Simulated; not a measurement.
# Mg2Ni4Ge2S8, r2SCAN: a self-consistent calculation at fixed positions

Program: an electronic-structure code (development build), plane waves with its own PAW datasets. The cell is a known structure type with other elements put in, at an estimated volume. It was generated, and needn't be a real material.

## Input

Lengths are in Å, energies in eV and positions fractional. Keys for the starting density, mixing and convergence are left out.

```yaml
crystal:
  lattice:
    - [7.607418, 0.0, 0.0]
    - [0.0, 6.488914, 0.0]
    - [0.0, 0.0, 6.200075]
  atoms:
    - { symbol: Mg, position: [0.0, 0.6609, 0.4996] }
    - { symbol: Mg, position: [0.5, 0.3391, 0.9996] }
    - { symbol: Ni, position: [0.25186, 0.17587, 0.49469] }
    - { symbol: Ni, position: [0.24814, 0.82413, 0.99469] }
    - { symbol: Ni, position: [0.74814, 0.17587, 0.49469] }
    - { symbol: Ni, position: [0.75186, 0.82413, 0.99469] }
    - { symbol: Ge, position: [0.0, 0.32461, 0.0008] }
    - { symbol: Ge, position: [0.5, 0.67539, 0.5008] }
    - { symbol: S, position: [0.2345, 0.1606, 0.1266] }
    - { symbol: S, position: [0.2655, 0.8394, 0.6266] }
    - { symbol: S, position: [0.7655, 0.1606, 0.1266] }
    - { symbol: S, position: [0.7345, 0.8394, 0.6266] }
    - { symbol: S, position: [0.0, 0.3117, 0.6455] }
    - { symbol: S, position: [0.5, 0.6883, 0.1455] }
    - { symbol: S, position: [0.0, 0.6487, 0.1116] }
    - { symbol: S, position: [0.5, 0.3513, 0.6116] }
kpoints:
  mp_grid: { grid: [3, 3, 3], shift: [0.0, 0.5, 0.0] }
magnetization:
  spin_polarized: false
scf:
  occupations: { method: fermi_dirac }
  lower_state_search: "off"
hamiltonian:
  pseudopotentials: { kind: paw }
  xc: r2scan
basis:
  ecutwfc: 500
```

## Result

- Free energy: -43095.2025 eV per cell, -2693.4502 eV per atom (its zero depends on the PAW datasets)
- Energy extrapolated to zero smearing: -43094.9359 eV per cell
- Valence electrons: 168
- k-points at the start of the run: 8
- Spin: not polarised

Electrons near each atom are the smooth valence density's integral over a sphere (radii in Å: Mg 1.40, Ni 1.38, Ge 1.40, S 1.32). The spheres may overlap, only waves up to 11 Å⁻¹ are summed, and the values aren't ionic charges.

| Atom | Electrons |
|---|---|
| Mg 1 | 9.13 |
| Mg 2 | 9.13 |
| Ni 3 | 17.68 |
| Ni 4 | 17.68 |
| Ni 5 | 17.68 |
| Ni 6 | 17.68 |
| Ge 7 | 13.49 |
| Ge 8 | 13.49 |
| S 9 | 5.51 |
| S 10 | 5.51 |
| S 11 | 5.51 |
| S 12 | 5.51 |
| S 13 | 5.52 |
| S 14 | 5.52 |
| S 15 | 5.52 |
| S 16 | 5.52 |

Long-wave Fourier components of the smooth valence density, as its integral over the cell times exp(-iG·r), in electrons:

| h k l | d, Å | Re | Im |
|---|---|---|---|
| 0 1 0 | 6.489 | 10.2 | 0.00 |
| 1 1 0 | 4.937 | 0.00 | -8.65 |
| 1 -1 0 | 4.937 | 0.00 | 8.65 |
| 1 0 1 | 4.806 | 9.94 | -0.07 |
| 1 0 -1 | 4.806 | 9.94 | 0.07 |
| 0 1 1 | 4.483 | -1.56 | 21.8 |
| 0 1 -1 | 4.483 | 1.56 | 21.8 |
| 1 1 1 | 3.862 | -2.24 | 0.11 |
| 1 1 -1 | 3.862 | -2.24 | -0.11 |
| 1 -1 1 | 3.862 | -2.24 | 0.11 |
| 1 -1 -1 | 3.862 | -2.24 | -0.11 |
| 2 0 0 | 3.804 | -22.8 | 0.00 |
| 2 1 0 | 3.281 | -54.5 | 0.00 |
| 2 -1 0 | 3.281 | -54.5 | 0.00 |

This state isn't known to be the ground state.
